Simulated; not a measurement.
# Bi2Cl2B2, B3LYP: a self-consistent calculation at fixed positions

Program: an electronic-structure code (development build), plane waves with its own PAW datasets. The cell is a known structure type with other elements put in, then strained and with its atoms displaced. It was generated, and needn't be a real material.

## Input

Lengths are in Å, energies in eV and positions fractional. Keys for the starting density, mixing and convergence are left out.

```yaml
crystal:
  lattice:
    - [3.844976, 0.016757, 0.091799]
    - [0.016757, 3.930642, 0.031374]
    - [0.173625, 0.059339, 7.073026]
  atoms:
    - { symbol: Bi, position: [0.210321, 0.305157, 0.323878] }
    - { symbol: Bi, position: [0.725043, 0.801239, 0.682756] }
    - { symbol: Cl, position: [0.758761, 0.728799, 0.144313] }
    - { symbol: Cl, position: [0.256715, 0.255883, 0.907598] }
    - { symbol: B, position: [0.757418, 0.152526, 0.509766] }
    - { symbol: B, position: [0.218227, 0.713669, 0.485066] }
kpoints:
  mp_grid: { grid: [3, 3, 2], shift: [0, 0, 0] }
magnetization:
  spin_polarized: false
scf:
  occupations: { method: fermi_dirac }
hamiltonian:
  pseudopotentials: { kind: paw }
  xc: b3lyp
total_charge: 1
basis:
  ecutwfc: 420
```

## Result

The hybrid ran on the mesh above. Its free energy and density were then corrected to a 5×5×3 mesh, by adding the change that a BLYP run showed between the two meshes.

- Free energy: -27307.4048 eV per cell, -4551.2341 eV per atom (its zero depends on the PAW datasets)
- Valence electrons: 49
- k-points at the start of the run: 10
- Spin: not polarised

Electrons near each atom are the smooth valence density's integral over a sphere (radii in Å: Bi 1.40, Cl 1.28, B 1.15). The spheres may overlap, only waves up to 11 Å⁻¹ are summed, and the values aren't ionic charges.

| Atom | Electrons |
|---|---|
| Bi 1 | 13.00 |
| Bi 2 | 13.13 |
| Cl 3 | 6.16 |
| Cl 4 | 6.09 |
| B 5 | 3.10 |
| B 6 | 2.80 |

Long-wave Fourier components of the smooth valence density, as its integral over the cell times exp(-iG·r), in electrons:

| h k l | d, Å | Re | Im |
|---|---|---|---|
| 0 0 1 | 7.066 | -7.16 | -1.30 |
| 0 1 0 | 3.930 | -0.40 | 0.35 |
| 1 0 0 | 3.841 | 1.38 | 0.35 |
| 0 0 2 | 3.533 | -7.50 | 0.42 |
| 0 1 1 | 3.458 | -10.3 | 4.83 |
| 1 0 1 | 3.446 | -11.4 | -4.28 |
| 0 1 -1 | 3.411 | 8.53 | -6.53 |
| 1 0 -1 | 3.309 | 9.39 | 2.73 |
| 1 1 0 | 2.758 | -18.2 | 3.00 |
| 1 -1 0 | 2.736 | 16.1 | 7.39 |
| 1 0 2 | 2.665 | 16.2 | -0.37 |
| 0 1 2 | 2.649 | 15.5 | -5.61 |
| 1 1 1 | 2.610 | -0.85 | -1.20 |
| 0 1 -2 | 2.607 | -14.3 | 1.29 |

This state isn't known to be the ground state.
